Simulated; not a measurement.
# Br3SrZr, PBE: a self-consistent calculation at fixed positions

Program: an electronic-structure code (development build), plane waves with its own PAW datasets. The cell is a known structure type with other elements put in, then strained and with its atoms displaced. It was generated, and needn't be a real material.

## Input

Lengths are in Å, energies in eV and positions fractional. Keys for the starting density, mixing and convergence are left out.

```yaml
crystal:
  lattice:
    - [5.181942, 0.02335, 0.036174]
    - [0.02335, 4.972831, 0.070648]
    - [0.036174, 0.070648, 4.963574]
  atoms:
    - { symbol: Br, position: [0.488978, 0.99568, 0.004522] }
    - { symbol: Br, position: [0.024539, 0.509721, 0.987485] }
    - { symbol: Br, position: [0.023656, 6.7e-05, 0.517973] }
    - { symbol: Sr, position: [0.500669, 0.511447, 0.500505] }
    - { symbol: Zr, position: [0.986822, 0.011953, 0.010492] }
kpoints:
  mp_grid: { grid: [4, 4, 4], shift: [0.5, 0.5, 0.5] }
magnetization:
  spin_polarized: false
scf:
  occupations: { method: fermi_dirac }
  lower_state_search: "off"
hamiltonian:
  pseudopotentials: { kind: paw }
  xc: pbe
basis:
  ecutwfc: 420
```

## Result

- Free energy: -16081.2364 eV per cell, -3216.2473 eV per atom (its zero depends on the PAW datasets)
- Energy extrapolated to zero smearing: -16081.1445 eV per cell
- Valence electrons: 43
- k-points at the start of the run: 32
- Spin: not polarised

Electrons near each atom are the smooth valence density's integral over a sphere (radii in Å: Br 1.40, Sr 1.40, Zr 1.40). The spheres may overlap, only waves up to 11 Å⁻¹ are summed, and the values aren't ionic charges.

| Atom | Electrons |
|---|---|
| Br 1 | 6.27 |
| Br 2 | 6.34 |
| Br 3 | 6.35 |
| Sr 4 | 7.94 |
| Zr 5 | 10.57 |

Long-wave Fourier components of the smooth valence density, as its integral over the cell times exp(-iG·r), in electrons:

| h k l | d, Å | Re | Im |
|---|---|---|---|
| 1 0 0 | 5.181 | 7.12 | -1.13 |
| 0 1 0 | 4.971 | 7.12 | 0.27 |
| 0 0 1 | 4.962 | 7.11 | 0.25 |
| 1 0 1 | 3.609 | 9.13 | 0.64 |
| 1 1 0 | 3.603 | 9.03 | -0.48 |
| 1 -1 0 | 3.571 | 8.77 | 1.16 |
| 0 1 1 | 3.563 | 8.81 | -1.07 |
| 1 0 -1 | 3.559 | 8.69 | -0.03 |
| 0 1 -1 | 3.463 | 8.71 | -0.14 |
| 1 1 1 | 2.958 | -6.82 | 0.93 |
| 1 -1 -1 | 2.913 | -6.80 | 1.33 |
| 1 -1 1 | 2.884 | -6.51 | 0.93 |
| 1 1 -1 | 2.874 | -6.41 | 1.25 |
| 2 0 0 | 2.591 | 14.7 | -0.15 |

This state isn't known to be the ground state.
